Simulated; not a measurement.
# CdF2, PBE: a self-consistent calculation at fixed positions

Program: an electronic-structure code (development build), plane waves with its own PAW datasets. The cell matches entry 9009006 of the Crystallography Open Database, at 1.003 times its volume per atom.

## Input

Lengths are in Å, energies in eV and positions fractional. Keys for the starting density, mixing and convergence are left out.

```yaml
crystal:
  lattice:
    - [0.0, 2.696883, 2.696883]
    - [2.696883, 0.0, 2.696883]
    - [2.696883, 2.696883, 0.0]
  atoms:
    - { symbol: Cd, position: [0.0, 0.0, 0.0] }
    - { symbol: F, position: [0.25, 0.25, 0.25] }
    - { symbol: F, position: [0.75, 0.75, 0.75] }
kpoints:
  mp_grid: { grid: [6, 6, 6], shift: [0.0, 0.0, 0.0] }
magnetization:
  spin_polarized: false
scf:
  occupations: { method: fermi_dirac }
  lower_state_search: "off"
hamiltonian:
  pseudopotentials: { kind: paw }
  xc: pbe
basis:
  ecutwfc: 420
```

## Result

- Free energy: -9872.1397 eV per cell, -3290.7132 eV per atom (its zero depends on the PAW datasets)
- Energy extrapolated to zero smearing: -9872.1397 eV per cell
- Valence electrons: 34
- k-points at the start of the run: 16
- Spin: not polarised

Electrons near each atom are the smooth valence density's integral over a sphere (radii in Å: Cd 1.40, F 0.96). The spheres may overlap, only waves up to 11 Å⁻¹ are summed, and the values aren't ionic charges.

| Atom | Electrons |
|---|---|
| Cd 1 | 18.54 |
| F 2 | 6.70 |
| F 3 | 6.70 |

Long-wave Fourier components of the smooth valence density, as its integral over the cell times exp(-iG·r), in electrons:

| h k l | d, Å | Re | Im |
|---|---|---|---|
| 0 0 1 | 3.114 | 13.8 | 0.00 |
| 0 1 0 | 3.114 | 13.8 | 0.00 |
| 1 0 0 | 3.114 | 13.8 | 0.00 |
| 1 1 1 | 3.114 | 13.8 | 0.00 |
| 0 1 1 | 2.697 | 2.15 | 0.00 |
| 1 0 1 | 2.697 | 2.15 | 0.00 |
| 1 1 0 | 2.697 | 2.15 | 0.00 |
| 0 1 -1 | 1.907 | 16.4 | 0.00 |
| 1 0 -1 | 1.907 | 16.4 | 0.00 |
| 1 1 2 | 1.907 | 16.4 | 0.00 |
| 1 2 1 | 1.907 | 16.4 | 0.00 |
| 1 -1 0 | 1.907 | 16.4 | 0.00 |
| 2 1 1 | 1.907 | 16.4 | 0.00 |
| 0 1 2 | 1.626 | 6.91 | 0.00 |

This state isn't known to be the ground state.
